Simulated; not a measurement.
# N2Ba4H2, r2SCAN: a self-consistent calculation at fixed positions

Program: an electronic-structure code (development build), plane waves with its own PAW datasets. The cell is strained, with displaced atoms. It was generated, and needn't be a real material.

## Input

Lengths are in Å, energies in eV and positions fractional. Keys for the starting density, mixing and convergence are left out.

```yaml
crystal:
  lattice:
    - [5.935412, 3.512559, 0.022695]
    - [-1.961643, 3.483412, -0.059697]
    - [0.061485, -2.403732, 6.79495]
  atoms:
    - { symbol: "N", position: [0.199227, 0.761595, 0.477756] }
    - { symbol: "N", position: [0.744227, 0.271659, 0.485117] }
    - { symbol: Ba, position: [0.156029, 0.397468, 0.753904] }
    - { symbol: Ba, position: [0.594991, 0.927771, 0.710331] }
    - { symbol: Ba, position: [0.336751, 0.0676, 0.324204] }
    - { symbol: Ba, position: [0.837749, 0.637955, 0.289086] }
    - { symbol: H, position: [0.990965, 0.984519, 0.009481] }
    - { symbol: H, position: [0.463816, 0.556813, 0.975158] }
kpoints:
  mp_grid: { grid: [3, 5, 3], shift: [0.0, 0.5, 0.5] }
magnetization:
  spin_polarized: false
scf:
  occupations: { method: methfessel_paxton, width: 0.0681 }
  lower_state_search: "off"
hamiltonian:
  pseudopotentials: { kind: paw }
  xc: r2scan
basis:
  ecutwfc: 500
```

## Result

- Free energy: -24662.9660 eV per cell, -3082.8708 eV per atom (its zero depends on the PAW datasets)
- Energy extrapolated to zero smearing: -24662.9660 eV per cell
- Valence electrons: 52
- k-points at the start of the run: 23
- Spin: not polarised

Electrons near each atom are the smooth valence density's integral over a sphere (radii in Å: N 1.02, Ba 1.40, H 0.66). The spheres may overlap, only waves up to 11 Å⁻¹ are summed, and the values aren't ionic charges.

| Atom | Electrons |
|---|---|
| N 1 | 4.82 |
| N 2 | 4.68 |
| Ba 3 | 7.41 |
| Ba 4 | 7.42 |
| Ba 5 | 7.62 |
| Ba 6 | 7.49 |
| H 7 | 0.61 |
| H 8 | 0.64 |

Long-wave Fourier components of the smooth valence density, as its integral over the cell times exp(-iG·r), in electrons:

| h k l | d, Å | Re | Im |
|---|---|---|---|
| 1 0 0 | 6.806 | -0.63 | -2.00 |
| 0 0 1 | 6.766 | -15.0 | -0.37 |
| 1 0 -1 | 5.238 | -1.32 | 1.99 |
| 1 0 1 | 4.454 | 2.54 | -2.36 |
| 0 1 -1 | 3.864 | -5.02 | 0.61 |
| 0 1 0 | 3.801 | 1.55 | 1.39 |
| 1 1 -1 | 3.453 | 2.22 | 2.21 |
| 2 0 0 | 3.403 | -9.36 | -2.40 |
| 0 0 2 | 3.383 | -4.70 | 5.51 |
| 1 -1 0 | 3.361 | -6.94 | -2.18 |
| 1 1 0 | 3.278 | -5.66 | -0.41 |
| 1 -1 1 | 3.274 | -5.58 | 2.93 |
| 2 0 -1 | 3.257 | -4.04 | -2.72 |
| 1 0 -2 | 3.244 | -1.62 | -0.42 |

This state isn't known to be the ground state.
